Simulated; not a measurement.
# O10Sn4P2, r2SCAN: a self-consistent calculation at fixed positions

Program: an electronic-structure code (development build), plane waves with its own PAW datasets. The cell is a known structure type with other elements put in, at an estimated volume. It was generated, and needn't be a real material.

## Input

Lengths are in Å, energies in eV and positions fractional. Keys for the starting density, mixing and convergence are left out.

```yaml
crystal:
  lattice:
    - [5.313338, 0.0, 0.0]
    - [-0.645835, 6.402552, 0.0]
    - [-2.273732, -2.343314, 6.090368]
  atoms:
    - { symbol: O, position: [0.0558, 0.9355, 0.2233] }
    - { symbol: O, position: [0.9442, 0.0645, 0.7767] }
    - { symbol: O, position: [0.2441, 0.5148, 0.9643] }
    - { symbol: O, position: [0.7559, 0.4852, 0.0357] }
    - { symbol: Sn, position: [0.16654, 0.63122, 0.27065] }
    - { symbol: Sn, position: [0.83346, 0.36878, 0.72935] }
    - { symbol: O, position: [0.9201, 0.2669, 0.4366] }
    - { symbol: O, position: [0.0799, 0.7331, 0.5634] }
    - { symbol: P, position: [0.16609, 0.18008, 0.39506] }
    - { symbol: P, position: [0.83391, 0.81992, 0.60494] }
    - { symbol: O, position: [0.292, 0.3259, 0.2886] }
    - { symbol: O, position: [0.708, 0.6741, 0.7114] }
    - { symbol: O, position: [0.3994, 0.1936, 0.6106] }
    - { symbol: O, position: [0.6006, 0.8064, 0.3894] }
    - { symbol: Sn, position: [0.5663, 0.78847, 0.0107] }
    - { symbol: Sn, position: [0.4337, 0.21153, 0.9893] }
kpoints:
  mp_grid: { grid: [4, 3, 3], shift: [0.0, 0.0, 0.5] }
magnetization:
  spin_polarized: false
scf:
  occupations: { method: gaussian, width: 0.0122 }
  lower_state_search: "off"
hamiltonian:
  pseudopotentials: { kind: paw }
  xc: r2scan
basis:
  ecutwfc: 500
```

## Result

- Free energy: -31360.1643 eV per cell, -1960.0103 eV per atom (its zero depends on the PAW datasets)
- Energy extrapolated to zero smearing: -31360.1642 eV per cell
- Valence electrons: 126
- k-points at the start of the run: 19
- Spin: not polarised

Electrons near each atom are the smooth valence density's integral over a sphere (radii in Å: O 0.95, Sn 1.40, P 1.39). The spheres may overlap, only waves up to 11 Å⁻¹ are summed, and the values aren't ionic charges.

| Atom | Electrons |
|---|---|
| O 1 | 5.91 |
| O 2 | 5.91 |
| O 3 | 5.74 |
| O 4 | 5.74 |
| Sn 5 | 12.33 |
| Sn 6 | 12.33 |
| O 7 | 5.91 |
| O 8 | 5.91 |
| P 9 | 9.25 |
| P 10 | 9.25 |
| O 11 | 5.92 |
| O 12 | 5.92 |
| O 13 | 5.90 |
| O 14 | 5.90 |
| Sn 15 | 12.13 |
| Sn 16 | 12.13 |

Long-wave Fourier components of the smooth valence density, as its integral over the cell times exp(-iG·r), in electrons:

| h k l | d, Å | Re | Im |
|---|---|---|---|
| 0 0 1 | 6.090 | 5.94 | 0.00 |
| 0 1 0 | 5.976 | -10.5 | 0.00 |
| 0 1 -1 | 5.328 | -15.6 | 0.00 |
| 1 0 0 | 4.891 | 2.54 | 0.00 |
| 1 0 -1 | 4.806 | 3.45 | 0.00 |
| 1 -1 0 | 4.282 | 2.22 | 0.00 |
| 1 1 -1 | 3.869 | -16.1 | 0.00 |
| 0 1 1 | 3.659 | 5.62 | 0.00 |
| 1 -1 -1 | 3.633 | -5.11 | 0.00 |
| 1 1 0 | 3.429 | -9.29 | 0.00 |
| 1 -1 1 | 3.385 | 10.5 | 0.00 |
| 1 0 1 | 3.258 | -38.4 | 0.00 |
| 0 1 -2 | 3.221 | -1.90 | 0.00 |
| 1 0 -2 | 3.183 | -30.8 | 0.00 |

This state isn't known to be the ground state.
